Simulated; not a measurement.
# BiPd2CoRbClO4, r2SCAN: a self-consistent calculation at fixed positions

Program: an electronic-structure code (development build), plane waves with its own PAW datasets. The cell is a stack of two films. It was generated, and needn't be a real material.

## Input

Lengths are in Å, energies in eV and positions fractional. Keys for the starting density, mixing and convergence are left out.

```yaml
crystal:
  lattice:
    - [5.004578, 0.063956, -0.086892]
    - [2.557676, 4.433985, -0.056276]
    - [-0.154425, -0.02633, 9.055146]
  atoms:
    - { symbol: Bi, position: [0.835737, 0.295328, 0.047859], spin: 0.0 }
    - { symbol: Pd, position: [0.17705, 0.600449, 0.123498], spin: 1.0 }
    - { symbol: Pd, position: [0.845019, 0.264235, 0.315546], spin: 1.0 }
    - { symbol: Co, position: [0.48268, 0.974666, 0.225081], spin: 3.0 }
    - { symbol: Rb, position: [0.533325, 0.664773, 0.785778], spin: 0.0 }
    - { symbol: Cl, position: [0.877381, 0.970319, 0.491298], spin: 0.0 }
    - { symbol: O, position: [0.031687, 0.145906, 0.574305], spin: 0.0 }
    - { symbol: O, position: [0.015176, 0.655402, 0.56858], spin: 0.0 }
    - { symbol: O, position: [0.524091, 0.168503, 0.580607], spin: 0.0 }
    - { symbol: O, position: [0.221096, 0.29432, 0.858208], spin: 0.0 }
kpoints:
  mp_grid: { grid: [4, 4, 2], shift: [0.0, 0.0, 0.0] }
magnetization:
  spin_polarized: true
scf:
  occupations: { method: fermi_dirac, width: 0.0752 }
hamiltonian:
  pseudopotentials: { kind: paw }
  xc: r2scan
basis:
  ecutwfc: 500
```

## Result

- Free energy: -38135.0045 eV per cell, -3813.5004 eV per atom (its zero depends on the PAW datasets)
- Energy extrapolated to zero smearing: -38134.9673 eV per cell
- Valence electrons: 108
- k-points at the start of the run: 20
- Spin: collinear
- Total spin moment of the cell: about 1.4 μB

Electrons near each atom are the smooth valence density's integral over a sphere (radii in Å: Bi 1.40, Pd 1.40, Co 1.39, Rb 1.40, Cl 1.28, O 0.95). The spheres may overlap, only waves up to 11 Å⁻¹ are summed, and the values aren't ionic charges. The spin moments are the program's own, from other spheres that don't overlap.

| Atom | Electrons | Spin moment, μB |
|---|---|---|
| Bi 1 | 12.85 | -0.01 |
| Pd 2 | 17.06 | -0.06 |
| Pd 3 | 17.45 | 0.07 |
| Co 4 | 15.81 | 2.23 |
| Rb 5 | 7.50 | 0.00 |
| Cl 6 | 7.77 | 0.00 |
| O 7 | 5.66 | -0.01 |
| O 8 | 5.70 | 0.01 |
| O 9 | 5.51 | 0.00 |
| O 10 | 5.31 | -0.88 |

Long-wave Fourier components of the smooth valence density, as its integral over the cell times exp(-iG·r), in electrons:

| h k l | d, Å | Re | Im |
|---|---|---|---|
| 0 0 1 | 9.051 | 4.50 | -27.7 |
| 0 0 2 | 4.526 | -7.16 | -19.1 |
| 0 1 0 | 4.401 | 1.08 | -17.4 |
| 1 1 0 | 4.396 | 4.35 | -3.02 |
| 1 0 0 | 4.302 | 9.17 | 4.93 |
| 1 1 -1 | 4.006 | -0.17 | 0.59 |
| 0 1 -1 | 3.966 | -9.90 | 9.87 |
| 0 1 1 | 3.950 | -22.3 | -3.10 |
| 1 0 -1 | 3.927 | -10.3 | -8.50 |
| 1 1 1 | 3.905 | -3.15 | -6.26 |
| 1 0 1 | 3.845 | 1.67 | -12.5 |
| 1 1 -2 | 3.206 | -7.04 | 9.50 |
| 0 1 -2 | 3.163 | -18.0 | -6.26 |
| 1 0 -2 | 3.161 | 31.6 | 4.78 |

This state isn't known to be the ground state.
